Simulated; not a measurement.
# NiSbHo, PBE with spin-orbit coupling: a self-consistent calculation at fixed positions

Program: an electronic-structure code (development build), plane waves with its own PAW datasets. The cell matches entry 1537832 of the Crystallography Open Database, at 1.019 times its volume per atom.

## Input

Lengths are in Å, energies in eV and positions fractional. Keys for the starting density, mixing and convergence are left out.

```yaml
crystal:
  lattice:
    - [0.0, 3.16496887, 3.16496887]
    - [3.16496887, 0.0, 3.16496887]
    - [3.16496887, 3.16496887, 0.0]
  atoms:
    - { symbol: Ni, position: [0.25, 0.25, 0.25], spin: 2, spin_axis: [0.70711, 0.70711, 0.0] }
    - { symbol: Sb, position: [0.0, 0.0, 0.0] }
    - { symbol: Ho, position: [0.5, 0.5, 0.5], spin: -4, spin_axis: [0.70711, 0.70711, 0.0] }
kpoints:
  mp_grid: { grid: [5, 5, 5], shift: [0.0, 0.0, 0.0] }
magnetization:
  noncollinear: true
  spin_orbit: true
scf:
  occupations: { method: fermi_dirac }
hamiltonian:
  pseudopotentials: { kind: paw_fr }
  xc: pbe
basis:
  ecutwfc: 420
```

## Result

- Free energy: -23661.7461 eV per cell, -7887.2487 eV per atom (its zero depends on the PAW datasets)
- Energy extrapolated to zero smearing: -23661.6951 eV per cell
- Valence electrons: 54
- k-points at the start of the run: 45
- Spin: spinor wavefunctions
- Total spin moment of the cell: about (-2.5, -2.5, 0.0) μB

Electrons near each atom are the smooth valence density's integral over a sphere (radii in Å: Ni 1.38, Sb 1.40, Ho 1.40). The spheres may overlap, only waves up to 11 Å⁻¹ are summed, and the values aren't ionic charges. The spin moments are the program's own, under a smooth weight round each atom that overlaps its neighbours', so an atom can show some of a neighbour's spin and they needn't add up to the total.

| Atom | Electrons | Spin moment (x, y, z), μB |
|---|---|---|
| Ni 1 | 17.76 | -0.04, -0.04, 0.00 |
| Sb 2 | 13.28 | 0.00, 0.00, 0.00 |
| Ho 3 | 18.99 | -2.38, -2.38, 0.00 |

Long-wave Fourier components of the smooth valence density, as its integral over the cell times exp(-iG·r), in electrons:

| h k l | d, Å | Re | Im |
|---|---|---|---|
| 0 0 1 | 3.655 | -4.90 | -14.9 |
| 0 1 0 | 3.655 | -4.91 | -14.9 |
| 1 0 0 | 3.655 | -4.91 | -14.9 |
| 1 1 1 | 3.655 | -4.90 | 14.9 |
| 0 1 1 | 3.165 | 9.26 | 0.00 |
| 1 0 1 | 3.165 | 9.26 | 0.00 |
| 1 1 0 | 3.165 | 9.26 | 0.00 |
| 0 1 -1 | 2.238 | 28.6 | 0.00 |
| 1 0 -1 | 2.238 | 28.6 | 0.00 |
| 1 1 2 | 2.238 | 28.6 | 0.00 |
| 1 2 1 | 2.238 | 28.6 | 0.00 |
| 1 -1 0 | 2.238 | 28.6 | 0.00 |
| 2 1 1 | 2.238 | 28.6 | 0.00 |
| 0 1 2 | 1.909 | -3.30 | 9.99 |

A later search on this cell and these settings reached a state 17 meV per atom lower, so the state above isn't the ground state. An open f shell has many self-consistent states, and a run often ends in a higher one.
